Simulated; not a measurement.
# As2P2O8, PBE with spin-orbit coupling: a self-consistent calculation at fixed positions

Program: an electronic-structure code (development build), plane waves with its own PAW datasets. The cell is a known structure type with other elements put in, at an estimated volume. It was generated, and needn't be a real material.

## Input

Lengths are in Å, energies in eV and positions fractional. Keys for the starting density, mixing and convergence are left out.

```yaml
crystal:
  lattice:
    - [-3.368604, 3.368604, 3.03086]
    - [3.368604, -3.368604, 3.03086]
    - [3.368604, 3.368604, -3.03086]
  atoms:
    - { symbol: As, position: [0.0, 0.0, 0.0] }
    - { symbol: As, position: [0.75, 0.25, 0.5] }
    - { symbol: P, position: [0.5, 0.5, 0.0] }
    - { symbol: P, position: [0.25, 0.75, 0.5] }
    - { symbol: O, position: [0.481, 0.304, 0.177] }
    - { symbol: O, position: [0.054, 0.377, 0.323] }
    - { symbol: O, position: [0.127, 0.304, 0.823] }
    - { symbol: O, position: [0.054, 0.731, 0.677] }
    - { symbol: O, position: [0.269, 0.946, 0.323] }
    - { symbol: O, position: [0.696, 0.519, 0.823] }
    - { symbol: O, position: [0.623, 0.946, 0.677] }
    - { symbol: O, position: [0.696, 0.873, 0.177] }
kpoints:
  mp_grid: { grid: [4, 4, 4], shift: [0.5, 0.5, 0.5] }
magnetization:
  noncollinear: true
  spin_orbit: true
scf:
  occupations: { method: fermi_dirac }
hamiltonian:
  pseudopotentials: { kind: paw_fr }
  xc: pbe
basis:
  ecutwfc: 420
```

## Result

- Free energy: -15759.2921 eV per cell, -1313.2743 eV per atom (its zero depends on the PAW datasets)
- Energy extrapolated to zero smearing: -15759.2921 eV per cell
- Valence electrons: 88
- k-points at the start of the run: 11
- Spin: spinor wavefunctions, with every site's spin moment under 0.01 μB

Electrons near each atom are the smooth valence density's integral over a sphere (radii in Å: As 1.40, P 1.39, O 0.95). The spheres may overlap, only waves up to 11 Å⁻¹ are summed, and the values aren't ionic charges.

| Atom | Electrons |
|---|---|
| As 1 | 13.82 |
| As 2 | 13.82 |
| P 3 | 7.15 |
| P 4 | 7.15 |
| O 5 | 5.74 |
| O 6 | 5.74 |
| O 7 | 5.74 |
| O 8 | 5.74 |
| O 9 | 5.74 |
| O 10 | 5.74 |
| O 11 | 5.74 |
| O 12 | 5.74 |

Long-wave Fourier components of the smooth valence density, as its integral over the cell times exp(-iG·r), in electrons:

| h k l | d, Å | Re | Im |
|---|---|---|---|
| 0 1 0 | 4.506 | 9.64 | -9.64 |
| 0 1 -1 | 4.506 | 9.64 | 9.64 |
| 1 0 0 | 4.506 | 9.64 | 9.64 |
| 1 0 -1 | 4.506 | 9.64 | -9.64 |
| 1 -1 1 | 3.369 | 32.1 | 0.00 |
| 1 -1 -1 | 3.369 | 32.1 | 0.00 |
| 0 1 1 | 2.698 | 0.33 | 0.33 |
| 0 1 -2 | 2.698 | 0.33 | -0.33 |
| 1 0 1 | 2.698 | 0.33 | -0.33 |
| 1 0 -2 | 2.698 | 0.33 | 0.33 |
| 1 -2 0 | 2.698 | 0.33 | -0.33 |
| 1 -2 1 | 2.698 | 0.33 | 0.33 |
| 2 -1 0 | 2.698 | 0.33 | -0.33 |
| 2 -1 -1 | 2.698 | 0.33 | 0.33 |

This state isn't known to be the ground state.
